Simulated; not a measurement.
# O8Rb4Li2V2, a composed functional +U: a self-consistent calculation at fixed positions

Program: an electronic-structure code (development build), plane waves with its own PAW datasets. The cell is a slab in vacuum. It was generated, and needn't be a real material.

## Input

Lengths are in Å, energies in eV and positions fractional. Keys for the starting density, mixing and convergence are left out.

```yaml
crystal:
  lattice:
    - [6.834358, 0.0, 0.0]
    - [2.810296, -9.681814, 0.0]
    - [0.0, 0.0, 14.288985]
  atoms:
    - { symbol: O, position: [0.045033, 0.463569, 0.269133] }
    - { symbol: O, position: [0.548263, 0.039479, 0.188901] }
    - { symbol: O, position: [0.168832, 0.598789, 0.123624] }
    - { symbol: O, position: [0.697457, 0.194145, 0.023044] }
    - { symbol: Rb, position: [0.952546, 0.780541, 0.280027] }
    - { symbol: Rb, position: [0.732228, 0.492513, 0.068831] }
    - { symbol: O, position: [0.179161, 0.324527, 0.092416] }
    - { symbol: O, position: [0.58064, 0.751645, 0.171412] }
    - { symbol: Li, position: [0.319412, 0.744958, 0.08535] }
    - { symbol: Li, position: [0.498187, 0.208348, 0.124564] }
    - { symbol: O, position: [0.48581, 0.373633, 0.207344] }
    - { symbol: O, position: [0.200872, 0.926548, 0.162509] }
    - { symbol: Rb, position: [0.924571, 0.190843, 0.231983] }
    - { symbol: Rb, position: [0.850507, 0.873908, 0.036917] }
    - { symbol: V, position: [0.219439, 0.442834, 0.17153] }
    - { symbol: V, position: [0.428766, 0.900463, 0.216093] }
kpoints:
  mp_grid: { grid: [3, 2, 1], shift: [0.0, 0.0, 0.0] }
magnetization:
  spin_polarized: false
scf:
  occupations: { method: methfessel_paxton, width: 0.1201 }
  lower_state_search: "off"
hamiltonian:
  pseudopotentials: { kind: paw }
  xc: { exchange: slater, correlation: lyp }
  hubbard:
    projectors: all-electron-ortho-atomic
    sites: [{ species: V, l: d, u_eff: 6.76 }]
basis:
  ecutwfc: 420
```

## Result

- Free energy: -22957.8175 eV per cell, -1434.8636 eV per atom (its zero depends on the PAW datasets)
- Energy extrapolated to zero smearing: -22957.8041 eV per cell
- Valence electrons: 116
- k-points at the start of the run: 4
- Spin: not polarised

Electrons near each atom are the smooth valence density's integral over a sphere (radii in Å: O 0.95, Rb 1.40, Li 1.40, V 1.40). The spheres may overlap, only waves up to 11 Å⁻¹ are summed, and the values aren't ionic charges.

| Atom | Electrons |
|---|---|
| O 1 | 5.51 |
| O 2 | 5.53 |
| O 3 | 5.70 |
| O 4 | 5.28 |
| Rb 5 | 7.41 |
| Rb 6 | 7.41 |
| O 7 | 5.59 |
| O 8 | 5.65 |
| Li 9 | 2.81 |
| Li 10 | 3.51 |
| O 11 | 5.53 |
| O 12 | 5.66 |
| Rb 13 | 7.41 |
| Rb 14 | 7.40 |
| V 15 | 14.34 |
| V 16 | 13.76 |

Eigenvalues of the Hubbard occupation matrices (for one spin):

- V 15 3d: 0.28 0.28 0.34 0.36 0.37
- V 16 3d: 0.19 0.20 0.32 0.34 0.63

Long-wave Fourier components of the smooth valence density, as its integral over the cell times exp(-iG·r), in electrons:

| h k l | d, Å | Re | Im |
|---|---|---|---|
| 0 0 1 | 14.289 | 53.0 | -85.6 |
| 0 1 0 | 9.682 | -3.38 | 2.12 |
| 0 1 1 | 8.015 | 0.11 | -0.13 |
| 0 1 -1 | 8.015 | -6.94 | -4.69 |
| 0 0 2 | 7.144 | -31.4 | -56.3 |
| 1 0 0 | 6.564 | -0.41 | -7.72 |
| 1 1 0 | 6.311 | -11.7 | 11.8 |
| 1 0 1 | 5.964 | -18.6 | 2.26 |
| 1 0 -1 | 5.964 | 9.91 | -1.38 |
| 1 1 1 | 5.773 | 3.82 | 20.3 |
| 1 1 -1 | 5.773 | -6.05 | -5.30 |
| 0 1 2 | 5.749 | -3.98 | 1.43 |
| 0 1 -2 | 5.749 | -1.84 | -10.2 |
| 1 -1 0 | 4.842 | -13.7 | 11.8 |

This state isn't known to be the ground state.
